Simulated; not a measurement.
# Pd3NNd, PBE: a self-consistent calculation at fixed positions

Program: an electronic-structure code (development build), plane waves with its own PAW datasets. The cell is a known structure type with other elements put in, at an estimated volume. It was generated, and needn't be a real material.

## Input

Lengths are in Å, energies in eV and positions fractional. Keys for the starting density, mixing and convergence are left out.

```yaml
crystal:
  lattice:
    - [3.950733, 0.0, 0.0]
    - [0.0, 3.950733, 0.0]
    - [0.0, 0.0, 4.999079]
  atoms:
    - { symbol: Pd, position: [0.5, 0.5, 0.1059] }
    - { symbol: "N", position: [0.5, 0.5, 0.662] }
    - { symbol: Pd, position: [0.0, 0.5, 0.5] }
    - { symbol: Pd, position: [0.5, 0.0, 0.5] }
    - { symbol: Nd, position: [0.0, 0.0, 0.0] }
kpoints:
  mp_grid: { grid: [5, 5, 4], shift: [0.5, 0.5, 0.5] }
magnetization:
  spin_polarized: false
scf:
  occupations: { method: fermi_dirac, width: 0.0129 }
  lower_state_search: "off"
hamiltonian:
  pseudopotentials: { kind: paw }
  xc: pbe
basis:
  ecutwfc: 420
```

## Result

- Free energy: -28632.2475 eV per cell, -5726.4495 eV per atom (its zero depends on the PAW datasets)
- Energy extrapolated to zero smearing: -28632.2392 eV per cell
- Valence electrons: 73
- k-points at the start of the run: 12
- Spin: not polarised

Electrons near each atom are the smooth valence density's integral over a sphere (radii in Å: Pd 1.40, N 1.02, Nd 1.40). The spheres may overlap, only waves up to 11 Å⁻¹ are summed, and the values aren't ionic charges.

| Atom | Electrons |
|---|---|
| Pd 1 | 17.48 |
| N 2 | 4.74 |
| Pd 3 | 17.49 |
| Pd 4 | 17.49 |
| Nd 5 | 11.63 |

Long-wave Fourier components of the smooth valence density, as its integral over the cell times exp(-iG·r), in electrons:

| h k l | d, Å | Re | Im |
|---|---|---|---|
| 0 0 1 | 4.999 | -10.5 | -5.78 |
| 0 1 0 | 3.951 | -9.04 | 0.00 |
| 1 0 0 | 3.951 | -9.04 | 0.00 |
| 0 1 1 | 3.100 | -0.90 | 4.46 |
| 0 1 -1 | 3.100 | -0.90 | -4.46 |
| 1 0 1 | 3.100 | -0.90 | 4.46 |
| 1 0 -1 | 3.100 | -0.90 | -4.46 |
| 1 1 0 | 2.794 | -1.93 | 0.00 |
| 1 -1 0 | 2.794 | -1.93 | 0.00 |
| 0 0 2 | 2.499 | 25.7 | -12.1 |
| 1 1 1 | 2.439 | 30.1 | -3.56 |
| 1 1 -1 | 2.439 | 30.1 | 3.56 |
| 1 -1 1 | 2.439 | 30.1 | -3.56 |
| 1 -1 -1 | 2.439 | 30.1 | 3.56 |

This state isn't known to be the ground state.
